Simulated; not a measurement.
# S7KP2InNa, a composed functional: a self-consistent calculation at fixed positions

Program: an electronic-structure code (development build), plane waves with its own PAW datasets. The cell is a crystal's, with a point defect. It was generated, and needn't be a real material.

## Input

Lengths are in Å, energies in eV and positions fractional. Keys for the starting density, mixing and convergence are left out.

```yaml
crystal:
  lattice:
    - [4.589647, 5.217725, -0.013878]
    - [4.688121, -5.304167, 0.024705]
    - [1.028838, 0.01449, -6.663583]
  atoms:
    - { symbol: S, position: [0.706476, 0.624128, 0.293832] }
    - { symbol: S, position: [0.401202, 0.282734, 0.702144] }
    - { symbol: S, position: [0.87091, 0.522382, 0.837492] }
    - { symbol: S, position: [0.476675, 0.116464, 0.200563] }
    - { symbol: K, position: [0.916362, 0.097584, 0.465186] }
    - { symbol: P, position: [0.968547, 0.637996, 0.070901] }
    - { symbol: P, position: [0.328986, 0.024496, 0.937338] }
    - { symbol: In, position: [0.492589, 0.493012, 0.972791] }
    - { symbol: S, position: [0.030181, 0.963066, 0.016732] }
    - { symbol: S, position: [0.177707, 0.545905, 0.254693] }
    - { symbol: S, position: [0.472283, 0.821035, 0.716205] }
    - { symbol: Na, position: [0.339575, 0.65129, 0.507499] }
kpoints:
  mp_grid: { grid: [3, 3, 3], shift: [0.5, 0.5, 0.0] }
magnetization:
  spin_polarized: false
scf:
  occupations: { method: fermi_dirac }
  lower_state_search: "off"
hamiltonian:
  pseudopotentials: { kind: paw }
  xc:
    exchange: { pbe: { weight: 1.0, kappa: 1.21, mu: 0.1258 } }
    correlation: pbe
basis:
  ecutwfc: 420
```

## Result

- Free energy: -16176.1523 eV per cell, -1348.0127 eV per atom (its zero depends on the PAW datasets)
- Energy extrapolated to zero smearing: -16176.0707 eV per cell
- Valence electrons: 83
- k-points at the start of the run: 14
- Spin: not polarised

Electrons near each atom are the smooth valence density's integral over a sphere (radii in Å: S 1.32, K 1.40, P 1.39, In 1.40, Na 1.40). The spheres may overlap, only waves up to 11 Å⁻¹ are summed, and the values aren't ionic charges.

| Atom | Electrons |
|---|---|
| S 1 | 5.22 |
| S 2 | 5.24 |
| S 3 | 5.44 |
| S 4 | 5.16 |
| K 5 | 7.77 |
| P 6 | 5.10 |
| P 7 | 4.73 |
| In 8 | 11.27 |
| S 9 | 5.42 |
| S 10 | 5.37 |
| S 11 | 5.25 |
| Na 12 | 8.77 |

Long-wave Fourier components of the smooth valence density, as its integral over the cell times exp(-iG·r), in electrons:

| h k l | d, Å | Re | Im |
|---|---|---|---|
| 0 1 0 | 6.980 | -12.2 | 7.39 |
| 1 0 0 | 6.846 | -12.2 | -7.85 |
| 0 0 1 | 6.665 | 7.83 | -0.79 |
| 1 -1 0 | 5.260 | 7.74 | 0.12 |
| 0 1 1 | 5.111 | -4.78 | -1.17 |
| 1 0 1 | 5.084 | -1.02 | -6.31 |
| 1 1 0 | 4.585 | 11.3 | 0.32 |
| 0 1 -1 | 4.574 | -7.20 | -1.15 |
| 1 0 -1 | 4.517 | -5.74 | 8.37 |
| 1 -1 1 | 4.144 | 8.65 | -19.4 |
| 1 -1 -1 | 4.114 | 6.91 | -21.4 |
| 1 1 1 | 4.077 | 0.89 | 1.51 |
| 1 1 -1 | 3.535 | -9.91 | -0.24 |
| 0 2 0 | 3.490 | 13.6 | -17.8 |

This state isn't known to be the ground state.
